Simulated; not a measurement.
# Se4SbIn2, PBE: a self-consistent calculation at fixed positions

Program: an electronic-structure code (development build), plane waves with its own PAW datasets. The cell is a known structure type with other elements put in, then strained and with its atoms displaced. It was generated, and needn't be a real material.

## Input

Lengths are in Å, energies in eV and positions fractional. Keys for the starting density, mixing and convergence are left out.

```yaml
crystal:
  lattice:
    - [-0.018452, 5.788994, 0.049309]
    - [5.868739, -0.018452, 0.004884]
    - [2.920144, 2.834798, -5.978305]
  atoms:
    - { symbol: Se, position: [0.395394, 0.398272, 0.723951] }
    - { symbol: Se, position: [0.582306, 0.095074, 0.26233] }
    - { symbol: Se, position: [0.907733, 0.835483, 0.756407] }
    - { symbol: Se, position: [0.10894, 0.677854, 0.281369] }
    - { symbol: Sb, position: [0.028763, 0.007763, 0.975827] }
    - { symbol: In, position: [0.767208, 0.250673, 0.481842] }
    - { symbol: In, position: [0.480967, 0.503017, 0.016243] }
kpoints:
  mp_grid: { grid: [4, 4, 3], shift: [0.5, 0.5, 0.0] }
magnetization:
  spin_polarized: false
scf:
  occupations: { method: fermi_dirac, width: 0.0204 }
  lower_state_search: "off"
hamiltonian:
  pseudopotentials: { kind: paw }
  xc: pbe
total_charge: 2
basis:
  ecutwfc: 420
```

## Result

- Free energy: -39573.0329 eV per cell, -5653.2904 eV per atom (its zero depends on the PAW datasets)
- Energy extrapolated to zero smearing: -39573.0309 eV per cell
- Valence electrons: 103
- k-points at the start of the run: 24
- Spin: not polarised

Electrons near each atom are the smooth valence density's integral over a sphere (radii in Å: Se 1.40, Sb 1.40, In 1.40). The spheres may overlap, only waves up to 11 Å⁻¹ are summed, and the values aren't ionic charges.

| Atom | Electrons |
|---|---|
| Se 1 | 14.90 |
| Se 2 | 14.83 |
| Se 3 | 14.91 |
| Se 4 | 14.87 |
| Sb 5 | 13.01 |
| In 6 | 11.30 |
| In 7 | 11.34 |

Long-wave Fourier components of the smooth valence density, as its integral over the cell times exp(-iG·r), in electrons:

| h k l | d, Å | Re | Im |
|---|---|---|---|
| 0 0 1 | 6.005 | 6.84 | -0.32 |
| 0 1 0 | 5.276 | 2.92 | -2.53 |
| 0 1 1 | 5.269 | 3.61 | 3.46 |
| 1 0 0 | 5.249 | 1.89 | 4.20 |
| 1 0 1 | 5.180 | 1.80 | -5.73 |
| 1 -1 0 | 4.134 | 10.5 | -10.9 |
| 1 1 1 | 4.108 | 8.67 | -0.06 |
| 1 -1 -1 | 3.423 | 27.9 | -46.0 |
| 1 1 0 | 3.412 | 26.2 | 42.7 |
| 1 -1 1 | 3.388 | 26.8 | 45.4 |
| 1 1 2 | 3.370 | 22.7 | -43.2 |
| 1 0 -1 | 3.319 | 0.94 | -12.2 |
| 0 1 -1 | 3.310 | 3.48 | 13.2 |
| 0 1 2 | 3.304 | -4.73 | -7.18 |

This state isn't known to be the ground state.
